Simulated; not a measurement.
# Ru2Ti2, PBE: a self-consistent calculation at fixed positions

Program: an electronic-structure code (development build), plane waves with its own PAW datasets. The cell is strained, with displaced atoms. It was generated, and needn't be a real material.

## Input

Lengths are in Å, energies in eV and positions fractional. Keys for the starting density, mixing and convergence are left out.

```yaml
crystal:
  lattice:
    - [3.16844, -0.083117, -3.071645]
    - [-0.051773, 3.101878, 0.031344]
    - [3.065075, -0.020428, 2.96828]
  atoms:
    - { symbol: Ru, position: [0.010194, 0.000952, 0.999721] }
    - { symbol: Ru, position: [0.503549, 0.011333, 0.495389] }
    - { symbol: Ti, position: [0.020748, 0.515577, 0.493708] }
    - { symbol: Ti, position: [0.512346, 0.511008, 0.021127] }
kpoints:
  mp_grid: { grid: [4, 6, 4], shift: [0.0, 0.0, 0.0] }
magnetization:
  spin_polarized: false
scf:
  occupations: { method: fermi_dirac }
  lower_state_search: "off"
hamiltonian:
  pseudopotentials: { kind: paw }
  xc: pbe
basis:
  ecutwfc: 420
```

## Result

- Free energy: -16759.5543 eV per cell, -4189.8886 eV per atom (its zero depends on the PAW datasets)
- Energy extrapolated to zero smearing: -16759.5293 eV per cell
- Valence electrons: 56
- k-points at the start of the run: 52
- Spin: not polarised

Electrons near each atom are the smooth valence density's integral over a sphere (radii in Å: Ru 1.40, Ti 1.40). The spheres may overlap, only waves up to 11 Å⁻¹ are summed, and the values aren't ionic charges.

| Atom | Electrons |
|---|---|
| Ru 1 | 15.30 |
| Ru 2 | 15.32 |
| Ti 3 | 11.22 |
| Ti 4 | 11.23 |

Long-wave Fourier components of the smooth valence density, as its integral over the cell times exp(-iG·r), in electrons:

| h k l | d, Å | Re | Im |
|---|---|---|---|
| 1 0 0 | 4.408 | -0.07 | -1.02 |
| 0 0 1 | 4.264 | -0.07 | -1.93 |
| 1 0 1 | 3.114 | 5.16 | 1.72 |
| 0 1 0 | 3.100 | 4.98 | 0.49 |
| 1 0 -1 | 3.018 | 4.85 | -0.30 |
| 1 -1 0 | 2.582 | 0.00 | -0.73 |
| 0 1 -1 | 2.518 | -0.01 | -0.51 |
| 0 1 1 | 2.497 | 0.12 | 1.18 |
| 1 1 0 | 2.492 | 0.11 | 0.68 |
| 1 -1 1 | 2.234 | 24.5 | -0.58 |
| 2 0 0 | 2.204 | 23.8 | -3.37 |
| 1 -1 -1 | 2.184 | 23.8 | 0.01 |
| 1 1 1 | 2.162 | 23.1 | -3.29 |
| 1 1 -1 | 2.142 | 22.9 | -2.69 |

This state isn't known to be the ground state.
